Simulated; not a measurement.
# LuSe, r2SCAN: a self-consistent calculation at fixed positions

Program: an electronic-structure code (development build), plane waves with its own PAW datasets. The cell is a crystal's, with a point defect. It was generated, and needn't be a real material.

## Input

Lengths are in Å, energies in eV and positions fractional. Keys for the starting density, mixing and convergence are left out.

```yaml
crystal:
  lattice:
    - [0.018024, 2.740374, 2.714871]
    - [2.789646, -0.011794, 2.744688]
    - [2.775446, 2.755991, 0.002407]
  atoms:
    - { symbol: Lu, position: [0.468915, 0.492787, 0.500791] }
    - { symbol: Se, position: [0.95014, 0.978247, 0.999128] }
kpoints:
  mp_grid: { grid: [6, 6, 6], shift: [0.0, 0.0, 0.5] }
magnetization:
  spin_polarized: false
scf:
  occupations: { method: cold, width: 0.1286 }
  lower_state_search: "off"
hamiltonian:
  pseudopotentials: { kind: paw }
  xc: r2scan
basis:
  ecutwfc: 500
```

## Result

- Free energy: -20225.2685 eV per cell, -10112.6343 eV per atom (its zero depends on the PAW datasets)
- Energy extrapolated to zero smearing: -20225.2677 eV per cell
- Valence electrons: 41
- k-points at the start of the run: 108
- Spin: not polarised

Electrons near each atom are the smooth valence density's integral over a sphere (radii in Å: Lu 1.40, Se 1.40). The spheres may overlap, only waves up to 11 Å⁻¹ are summed, and the values aren't ionic charges.

| Atom | Electrons |
|---|---|
| Lu 1 | 23.03 |
| Se 2 | 15.42 |

Long-wave Fourier components of the smooth valence density, as its integral over the cell times exp(-iG·r), in electrons:

| h k l | d, Å | Re | Im |
|---|---|---|---|
| 0 1 0 | 3.199 | -6.53 | 0.75 |
| 1 1 1 | 3.181 | -7.11 | 0.86 |
| 0 0 1 | 3.177 | -6.42 | 0.15 |
| 1 0 0 | 3.153 | -6.61 | 0.06 |
| 0 1 1 | 2.773 | 26.6 | 2.12 |
| 1 0 1 | 2.754 | 25.8 | 6.30 |
| 1 1 0 | 2.728 | 24.9 | 8.29 |
| 1 2 1 | 1.956 | 18.1 | 7.66 |
| 1 1 2 | 1.956 | 18.7 | 6.20 |
| 1 -1 0 | 1.953 | 19.6 | 3.17 |
| 0 1 -1 | 1.948 | 19.7 | 1.61 |
| 1 0 -1 | 1.934 | 19.0 | 4.69 |
| 2 1 1 | 1.929 | 16.3 | 10.3 |
| 0 2 1 | 1.675 | -4.01 | 0.88 |

This state isn't known to be the ground state.
